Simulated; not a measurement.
# Ge2Nd2Co2, PBE: a self-consistent calculation at fixed positions

Program: an electronic-structure code (development build), plane waves with its own PAW datasets. The cell matches entry 1528195 of the Crystallography Open Database, at 1.022 times its volume per atom.

## Input

Lengths are in Å, energies in eV and positions fractional. Keys for the starting density, mixing and convergence are left out.

```yaml
crystal:
  lattice:
    - [4.169543, 0.0, 0.0]
    - [0.0, 4.169543, 0.0]
    - [0.0, 0.0, 6.833417]
  atoms:
    - { symbol: Ge, position: [0.0, 0.5, 0.81] }
    - { symbol: Ge, position: [0.5, 0.0, 0.19] }
    - { symbol: Nd, position: [0.0, 0.5, 0.31] }
    - { symbol: Nd, position: [0.5, 0.0, 0.69] }
    - { symbol: Co, position: [0.0, 0.0, 0.0] }
    - { symbol: Co, position: [0.5, 0.5, 0.0] }
kpoints:
  mp_grid: { grid: [4, 4, 3], shift: [0.5, 0.5, 0.0] }
magnetization:
  spin_polarized: false
scf:
  occupations: { method: fermi_dirac }
  lower_state_search: "off"
hamiltonian:
  pseudopotentials: { kind: paw }
  xc: pbe
basis:
  ecutwfc: 420
```

## Result

- Free energy: -33504.6871 eV per cell, -5584.1145 eV per atom (its zero depends on the PAW datasets)
- Energy extrapolated to zero smearing: -33504.0723 eV per cell
- Valence electrons: 90
- k-points at the start of the run: 6
- Spin: not polarised

Electrons near each atom are the smooth valence density's integral over a sphere (radii in Å: Ge 1.40, Nd 1.40, Co 1.39). The spheres may overlap, only waves up to 11 Å⁻¹ are summed, and the values aren't ionic charges.

| Atom | Electrons |
|---|---|
| Ge 1 | 13.18 |
| Ge 2 | 13.18 |
| Nd 3 | 11.61 |
| Nd 4 | 11.61 |
| Co 5 | 16.83 |
| Co 6 | 16.83 |

Long-wave Fourier components of the smooth valence density, as its integral over the cell times exp(-iG·r), in electrons:

| h k l | d, Å | Re | Im |
|---|---|---|---|
| 0 0 1 | 6.833 | 32.8 | 0.00 |
| 0 1 1 | 3.559 | 0.00 | -4.99 |
| 0 1 -1 | 3.559 | 0.00 | 4.99 |
| 1 0 1 | 3.559 | 0.00 | 4.99 |
| 1 0 -1 | 3.559 | 0.00 | -4.99 |
| 0 0 2 | 3.417 | 0.28 | 0.00 |
| 1 1 0 | 2.948 | -6.86 | 0.00 |
| 1 -1 0 | 2.948 | -6.86 | 0.00 |
| 1 1 1 | 2.707 | 21.4 | 0.00 |
| 1 1 -1 | 2.707 | 21.4 | 0.00 |
| 1 -1 1 | 2.707 | 21.4 | 0.00 |
| 1 -1 -1 | 2.707 | 21.4 | 0.00 |
| 0 1 2 | 2.643 | 0.00 | -19.6 |
| 0 1 -2 | 2.643 | 0.00 | 19.6 |

This state isn't known to be the ground state.
